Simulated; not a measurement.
# Mn2Cl4, PBE +U: a self-consistent calculation at fixed positions

Program: an electronic-structure code (development build), plane waves with its own PAW datasets. The cell is a known structure type with other elements put in, at an estimated volume. It was generated, and needn't be a real material.

## Input

Lengths are in Å, energies in eV and positions fractional. Keys for the starting density, mixing and convergence are left out.

```yaml
crystal:
  lattice:
    - [6.08732821, 0.0, 0.0]
    - [0.0, 6.08732821, 0.0]
    - [0.0, 0.0, 4.0015154]
  atoms:
    - { symbol: Mn, position: [0.0, 0.0, 0.0], spin: 5.0 }
    - { symbol: Mn, position: [0.5, 0.5, 0.5], spin: -5.0 }
    - { symbol: Cl, position: [0.304, 0.304, 0.0] }
    - { symbol: Cl, position: [0.696, 0.696, 0.0] }
    - { symbol: Cl, position: [0.804, 0.196, 0.5] }
    - { symbol: Cl, position: [0.196, 0.804, 0.5] }
kpoints:
  mp_grid: { grid: [3, 3, 5], shift: [0.5, 0.5, 0.5] }
magnetization:
  spin_polarized: true
scf:
  occupations: { method: fermi_dirac, width: 0.0165 }
hamiltonian:
  pseudopotentials: { kind: paw }
  xc: pbe
  hubbard:
    projectors: all-electron-ortho-atomic
    sites: [{ species: Mn, l: d, u_eff: 6.61 }]
basis:
  ecutwfc: 420
```

## Result

- Free energy: -12120.3237 eV per cell, -2020.0539 eV per atom (its zero depends on the PAW datasets)
- Energy extrapolated to zero smearing: -12120.3237 eV per cell
- Valence electrons: 58
- k-points at the start of the run: 12
- Spin: collinear
- Total spin moment of the cell: about 0.0 μB

Electrons near each atom are the smooth valence density's integral over a sphere (radii in Å: Mn 1.40, Cl 1.28). The spheres may overlap, only waves up to 11 Å⁻¹ are summed, and the values aren't ionic charges. The spin moments are the program's own, from other spheres that don't overlap.

| Atom | Electrons | Spin moment, μB |
|---|---|---|
| Mn 1 | 13.63 | 4.60 |
| Mn 2 | 13.63 | -4.60 |
| Cl 3 | 6.25 | -0.01 |
| Cl 4 | 6.25 | -0.01 |
| Cl 5 | 6.25 | 0.01 |
| Cl 6 | 6.25 | 0.01 |

Long-wave Fourier components of the smooth valence density, as its integral over the cell times exp(-iG·r), in electrons:

| h k l | d, Å | Re | Im |
|---|---|---|---|
| 1 1 0 | 4.304 | 26.1 | 0.00 |
| 1 -1 0 | 4.304 | 26.1 | 0.00 |
| 0 1 1 | 3.344 | 16.2 | 0.00 |
| 0 1 -1 | 3.344 | 16.2 | 0.00 |
| 1 0 1 | 3.344 | 16.2 | 0.00 |
| 1 0 -1 | 3.344 | 16.2 | 0.00 |
| 0 2 0 | 3.044 | 9.54 | 0.00 |
| 2 0 0 | 3.044 | 9.54 | 0.00 |
| 1 1 1 | 2.931 | -12.1 | 0.00 |
| 1 1 -1 | 2.931 | -12.1 | 0.00 |
| 1 -1 1 | 2.931 | 12.1 | 0.00 |
| 1 -1 -1 | 2.931 | 12.1 | 0.00 |
| 1 2 0 | 2.722 | 7.18 | 0.00 |
| 1 -2 0 | 2.722 | -7.18 | 0.00 |

This state isn't known to be the ground state.
